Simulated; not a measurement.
# Pt2F8, PBE: a self-consistent calculation at fixed positions

Program: an electronic-structure code (development build), plane waves with its own PAW datasets. The cell is strained, with displaced atoms. It was generated, and needn't be a real material.

## Input

Lengths are in Å, energies in eV and positions fractional. Keys for the starting density, mixing and convergence are left out.

```yaml
crystal:
  lattice:
    - [0.005248, 4.741619, 2.890529]
    - [-0.029653, -4.757817, 2.916856]
    - [4.884323, 0.026125, -2.92418]
  atoms:
    - { symbol: Pt, position: [0.999261, 0.012153, 0.99474] }
    - { symbol: Pt, position: [0.75379, 0.243196, 0.492971] }
    - { symbol: F, position: [0.283754, 0.021381, 0.320543] }
    - { symbol: F, position: [0.692958, 0.95694, 0.691695] }
    - { symbol: F, position: [0.71665, 0.943848, 0.17999] }
    - { symbol: F, position: [0.751257, 0.530113, 0.808523] }
    - { symbol: F, position: [0.764565, 0.487693, 0.327949] }
    - { symbol: F, position: [0.173163, 0.445687, 0.674796] }
    - { symbol: F, position: [0.209425, 0.430292, 0.172352] }
    - { symbol: F, position: [0.239184, 0.012443, 0.827148] }
kpoints:
  mp_grid: { grid: [4, 4, 4], shift: [0.5, 0.5, 0.5] }
magnetization:
  spin_polarized: false
scf:
  occupations: { method: fermi_dirac }
  lower_state_search: "off"
hamiltonian:
  pseudopotentials: { kind: paw }
  xc: pbe
basis:
  ecutwfc: 420
```

## Result

- Free energy: -31502.8737 eV per cell, -3150.2874 eV per atom (its zero depends on the PAW datasets)
- Energy extrapolated to zero smearing: -31502.8727 eV per cell
- Valence electrons: 92
- k-points at the start of the run: 32
- Spin: not polarised

Electrons near each atom are the smooth valence density's integral over a sphere (radii in Å: Pt 1.40, F 0.96). The spheres may overlap, only waves up to 11 Å⁻¹ are summed, and the values aren't ionic charges.

| Atom | Electrons |
|---|---|
| Pt 1 | 17.51 |
| Pt 2 | 17.36 |
| F 3 | 6.65 |
| F 4 | 6.70 |
| F 5 | 6.69 |
| F 6 | 6.64 |
| F 7 | 6.69 |
| F 8 | 6.69 |
| F 9 | 6.70 |
| F 10 | 6.71 |

Long-wave Fourier components of the smooth valence density, as the integral over the cell of the density times exp(-iG·r), in electrons:

| h k l | d, Å | Re | Im |
|---|---|---|---|
| 0 0 1 | 4.872 | 0.05 | 0.28 |
| 1 -1 0 | 4.750 | 1.09 | 2.05 |
| 0 1 -1 | 4.445 | 16.9 | 13.1 |
| 1 0 -1 | 4.414 | 13.4 | -16.2 |
| 0 1 0 | 4.405 | 14.3 | -16.2 |
| 1 0 0 | 4.402 | 14.7 | 13.9 |
| 1 -1 1 | 3.413 | 25.9 | 2.05 |
| 1 -1 -1 | 3.389 | 26.0 | 0.02 |
| 1 1 -1 | 2.904 | -0.37 | 0.28 |
| 0 1 -2 | 2.732 | 8.67 | -12.1 |
| 1 0 -2 | 2.719 | 11.1 | 8.20 |
| 1 0 1 | 2.710 | 9.40 | -8.71 |
| 0 1 1 | 2.705 | 8.28 | 9.63 |
| 1 -2 1 | 2.687 | 8.82 | 9.37 |

This state isn't known to be the ground state.
